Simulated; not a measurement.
# Ni2As2, PBE +U: a self-consistent calculation at fixed positions

Program: an electronic-structure code (development build), plane waves with its own PAW datasets. The cell is a known structure type with other elements put in, at an estimated volume. It was generated, and needn't be a real material.

## Input

Lengths are in Å, energies in eV and positions fractional. Keys for the starting density, mixing and convergence are left out.

```yaml
crystal:
  lattice:
    - [2.52263989, 2.52263989, 0.0]
    - [-2.52263989, 2.52263989, 0.0]
    - [0.0, 0.0, 5.04527979]
  atoms:
    - { symbol: Ni, position: [0.0, 0.0, 0.0], spin: 3.0 }
    - { symbol: Ni, position: [0.5, 0.5, 0.5], spin: -3.0 }
    - { symbol: As, position: [0.0, 0.0, 0.5] }
    - { symbol: As, position: [0.5, 0.5, 0.0] }
kpoints:
  mp_grid: { grid: [5, 5, 4], shift: [0.0, 0.0, 0.0] }
magnetization:
  spin_polarized: true
scf:
  occupations: { method: gaussian, width: 0.0482 }
hamiltonian:
  pseudopotentials: { kind: paw }
  xc: pbe
  hubbard:
    projectors: all-electron-ortho-atomic
    sites: [{ species: Ni, l: d, u_eff: 7.0 }]
basis:
  ecutwfc: 420
```

## Result

- Free energy: -21386.2470 eV per cell, -5346.5618 eV per atom (its zero depends on the PAW datasets)
- Energy extrapolated to zero smearing: -21386.2465 eV per cell
- Valence electrons: 66
- k-points at the start of the run: 51 (the crystal's symmetry wasn't imposed)
- Spin: collinear
- Total spin moment of the cell: about 0.0 μB

Electrons near each atom are the smooth valence density's integral over a sphere (radii in Å: Ni 1.38, As 1.40). The spheres may overlap, only waves up to 11 Å⁻¹ are summed, and the values aren't ionic charges. The spin moments are the program's own, from other spheres that don't overlap.

| Atom | Electrons | Spin moment, μB |
|---|---|---|
| Ni 1 | 17.62 | 0.86 |
| Ni 2 | 17.62 | -0.86 |
| As 3 | 14.05 | -0.01 |
| As 4 | 14.05 | 0.01 |

Long-wave Fourier components of the smooth valence density, as the integral over the cell of the density times exp(-iG·r), in electrons:

| h k l | d, Å | Re | Im |
|---|---|---|---|
| 0 1 1 | 2.913 | 7.22 | 0.00 |
| 0 1 -1 | 2.913 | 7.22 | 0.00 |
| 1 0 1 | 2.913 | 7.22 | 0.00 |
| 1 0 -1 | 2.913 | 7.22 | 0.00 |
| 0 0 2 | 2.523 | 42.4 | 0.00 |
| 1 1 0 | 2.523 | 42.3 | 0.00 |
| 1 -1 0 | 2.523 | 42.3 | 0.00 |
| 1 1 1 | 2.256 | -0.05 | 0.00 |
| 1 1 -1 | 2.256 | -0.05 | 0.00 |
| 1 -1 1 | 2.256 | 0.05 | 0.00 |
| 1 -1 -1 | 2.256 | 0.05 | 0.00 |
| 1 1 2 | 1.784 | 31.7 | 0.00 |
| 1 1 -2 | 1.784 | 31.7 | 0.00 |
| 1 -1 2 | 1.784 | 31.7 | 0.00 |

This state isn't known to be the ground state.
